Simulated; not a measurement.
# F12Cu2Ni2, a composed functional: a self-consistent calculation at fixed positions

Program: an electronic-structure code (development build), plane waves with its own PAW datasets. The cell is a known structure type with other elements put in, then strained and with its atoms displaced. It was generated, and needn't be a real material.

## Input

Lengths are in Å, energies in eV and positions fractional. Keys for the starting density, mixing and convergence are left out.

```yaml
crystal:
  lattice:
    - [2.416833, 4.225259, -0.066851]
    - [-4.78511, -0.075809, 0.046244]
    - [-2.393386, -1.475555, 8.763226]
  atoms:
    - { symbol: F, position: [0.329654, 0.206157, 0.138334] }
    - { symbol: F, position: [0.606312, 0.723856, 0.883908] }
    - { symbol: Cu, position: [0.948476, 0.030406, 0.980621] }
    - { symbol: Cu, position: [0.517622, 0.520303, 0.500253] }
    - { symbol: F, position: [0.715414, 0.950554, 0.139759] }
    - { symbol: F, position: [0.282998, 0.083586, 0.868927] }
    - { symbol: F, position: [0.43039, 0.833048, 0.382885] }
    - { symbol: F, position: [0.50569, 0.146956, 0.600215] }
    - { symbol: F, position: [0.977853, 0.604004, 0.130228] }
    - { symbol: F, position: [0.985698, 0.408974, 0.847208] }
    - { symbol: F, position: [0.100343, 0.178425, 0.401159] }
    - { symbol: F, position: [0.92429, 0.791207, 0.643015] }
    - { symbol: F, position: [0.742186, 0.474309, 0.367751] }
    - { symbol: F, position: [0.244896, 0.527114, 0.608644] }
    - { symbol: Ni, position: [0.806979, 0.25186, 0.256695] }
    - { symbol: Ni, position: [0.241059, 0.745174, 0.739307] }
kpoints:
  mp_grid: { grid: [5, 5, 2], shift: [0.0, 0.5, 0.5] }
magnetization:
  spin_polarized: false
scf:
  occupations: { method: fermi_dirac }
  lower_state_search: "off"
hamiltonian:
  pseudopotentials: { kind: paw }
  xc: { exchange: { rpw86: 0.89, pbe: 0.11 }, correlation: lda }
basis:
  ecutwfc: 420
```

## Result

- Free energy: -35027.3785 eV per cell, -2189.2112 eV per atom (its zero depends on the PAW datasets)
- Energy extrapolated to zero smearing: -35027.2355 eV per cell
- Valence electrons: 158
- k-points at the start of the run: 25
- Spin: not polarised

Electrons near each atom are the smooth valence density's integral over a sphere (radii in Å: F 0.96, Cu 1.40, Ni 1.38). The spheres may overlap, only waves up to 11 Å⁻¹ are summed, and the values aren't ionic charges.

| Atom | Electrons |
|---|---|
| F 1 | 6.62 |
| F 2 | 6.74 |
| Cu 3 | 19.34 |
| Cu 4 | 19.77 |
| F 5 | 6.68 |
| F 6 | 6.62 |
| F 7 | 6.69 |
| F 8 | 6.74 |
| F 9 | 6.72 |
| F 10 | 6.80 |
| F 11 | 6.71 |
| F 12 | 6.80 |
| F 13 | 6.70 |
| F 14 | 6.73 |
| Ni 15 | 18.71 |
| Ni 16 | 19.30 |

Long-wave Fourier components of the smooth valence density, as its integral over the cell times exp(-iG·r), in electrons:

| h k l | d, Å | Re | Im |
|---|---|---|---|
| 0 0 1 | 8.724 | -5.17 | 1.94 |
| 0 0 2 | 4.362 | 1.10 | 3.07 |
| 1 -1 -1 | 4.150 | -1.40 | 6.30 |
| 1 0 0 | 4.124 | 5.75 | 2.43 |
| 0 1 0 | 4.066 | -0.11 | -0.80 |
| 1 0 -1 | 4.005 | -0.20 | 8.15 |
| 1 -1 0 | 3.976 | 1.27 | 8.19 |
| 0 1 1 | 3.926 | 1.62 | -5.34 |
| 1 -1 -2 | 3.555 | 64.6 | 0.50 |
| 1 0 1 | 3.502 | 62.2 | 5.90 |
| 0 1 -1 | 3.484 | 61.2 | -2.99 |
| 1 0 -2 | 3.294 | -6.49 | 2.89 |
| 1 -1 1 | 3.249 | 6.07 | 7.84 |
| 0 1 2 | 3.236 | 7.74 | -0.89 |

This state isn't known to be the ground state.
